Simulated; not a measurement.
# Cd4Ti4O12, r2SCAN: a self-consistent calculation at fixed positions

Program: an electronic-structure code (development build), plane waves with its own PAW datasets. The cell is a slab in vacuum. It was generated, and needn't be a real material.

## Input

Lengths are in Å, energies in eV and positions fractional. Keys for the starting density, mixing and convergence are left out.

```yaml
crystal:
  lattice:
    - [5.164639, 0.0, 0.0]
    - [-0.164234, -5.689056, 0.0]
    - [0.0, 0.0, 18.096269]
  atoms:
    - { symbol: Cd, position: [0.495924, 0.151305, 0.067276] }
    - { symbol: Cd, position: [0.996203, 0.564123, 0.280173] }
    - { symbol: Cd, position: [0.967562, 0.247606, 0.148943] }
    - { symbol: Cd, position: [0.479458, 0.639358, 0.367071] }
    - { symbol: Ti, position: [0.478038, 0.742603, 0.153972] }
    - { symbol: Ti, position: [0.999179, 0.169155, 0.356044] }
    - { symbol: Ti, position: [0.012197, 0.686531, 0.070386] }
    - { symbol: Ti, position: [0.516068, 0.085369, 0.275201] }
    - { symbol: O, position: [0.648624, 0.828859, 0.046577] }
    - { symbol: O, position: [0.125763, 0.268789, 0.251586] }
    - { symbol: O, position: [0.615887, 0.099921, 0.164584] }
    - { symbol: O, position: [0.117443, 0.486016, 0.375735] }
    - { symbol: O, position: [0.227209, 0.944601, 0.102536] }
    - { symbol: O, position: [0.760634, 0.381969, 0.319896] }
    - { symbol: O, position: [0.805661, 0.587954, 0.172408] }
    - { symbol: O, position: [0.361532, 0.998616, 0.375653] }
    - { symbol: O, position: [0.81974, 0.318075, 0.055139] }
    - { symbol: O, position: [0.354128, 0.737413, 0.26834] }
    - { symbol: O, position: [0.274541, 0.430096, 0.114059] }
    - { symbol: O, position: [0.79849, 0.828316, 0.317683] }
kpoints:
  mp_grid: { grid: [4, 3, 1], shift: [0.5, 0.5, 0.0] }
magnetization:
  spin_polarized: false
scf:
  occupations: { method: fermi_dirac, width: 0.01 }
  lower_state_search: "off"
hamiltonian:
  pseudopotentials: { kind: paw }
  xc: r2scan
basis:
  ecutwfc: 500
```

## Result

- Free energy: -49908.4384 eV per cell, -2495.4219 eV per atom (its zero depends on the PAW datasets)
- Energy extrapolated to zero smearing: -49908.4384 eV per cell
- Valence electrons: 200
- k-points at the start of the run: 6
- Spin: not polarised

Electrons near each atom are the smooth valence density's integral over a sphere (radii in Å: Cd 1.40, Ti 1.40, O 0.95). The spheres may overlap, only waves up to 11 Å⁻¹ are summed, and the values aren't ionic charges.

| Atom | Electrons |
|---|---|
| Cd 1 | 19.84 |
| Cd 2 | 20.53 |
| Cd 3 | 19.69 |
| Cd 4 | 19.14 |
| Ti 5 | 11.22 |
| Ti 6 | 11.37 |
| Ti 7 | 10.94 |
| Ti 8 | 10.91 |
| O 9 | 5.64 |
| O 10 | 5.80 |
| O 11 | 5.86 |
| O 12 | 5.82 |
| O 13 | 5.85 |
| O 14 | 5.96 |
| O 15 | 5.71 |
| O 16 | 5.65 |
| O 17 | 5.78 |
| O 18 | 5.76 |
| O 19 | 5.73 |
| O 20 | 5.72 |

Long-wave Fourier components of the smooth valence density, as its integral over the cell times exp(-iG·r), in electrons:

| h k l | d, Å | Re | Im |
|---|---|---|---|
| 0 0 1 | 18.096 | 33.1 | -146 |
| 0 0 2 | 9.048 | -35.9 | -17.4 |
| 0 0 3 | 6.032 | 29.9 | -38.9 |
| 0 1 0 | 5.689 | -10.2 | -6.49 |
| 0 1 1 | 5.427 | 10.2 | -2.74 |
| 0 1 -1 | 5.427 | 16.4 | -27.5 |
| 1 0 0 | 5.162 | -0.40 | 2.24 |
| 1 0 1 | 4.964 | -1.08 | 2.67 |
| 1 0 -1 | 4.964 | -2.42 | 14.0 |
| 0 1 2 | 4.816 | -5.23 | -18.4 |
| 0 1 -2 | 4.816 | 33.9 | 11.6 |
| 0 0 4 | 4.524 | -43.0 | -52.2 |
| 1 0 2 | 4.484 | -9.60 | -2.54 |
| 1 0 -2 | 4.484 | -21.9 | 1.69 |

This state isn't known to be the ground state.
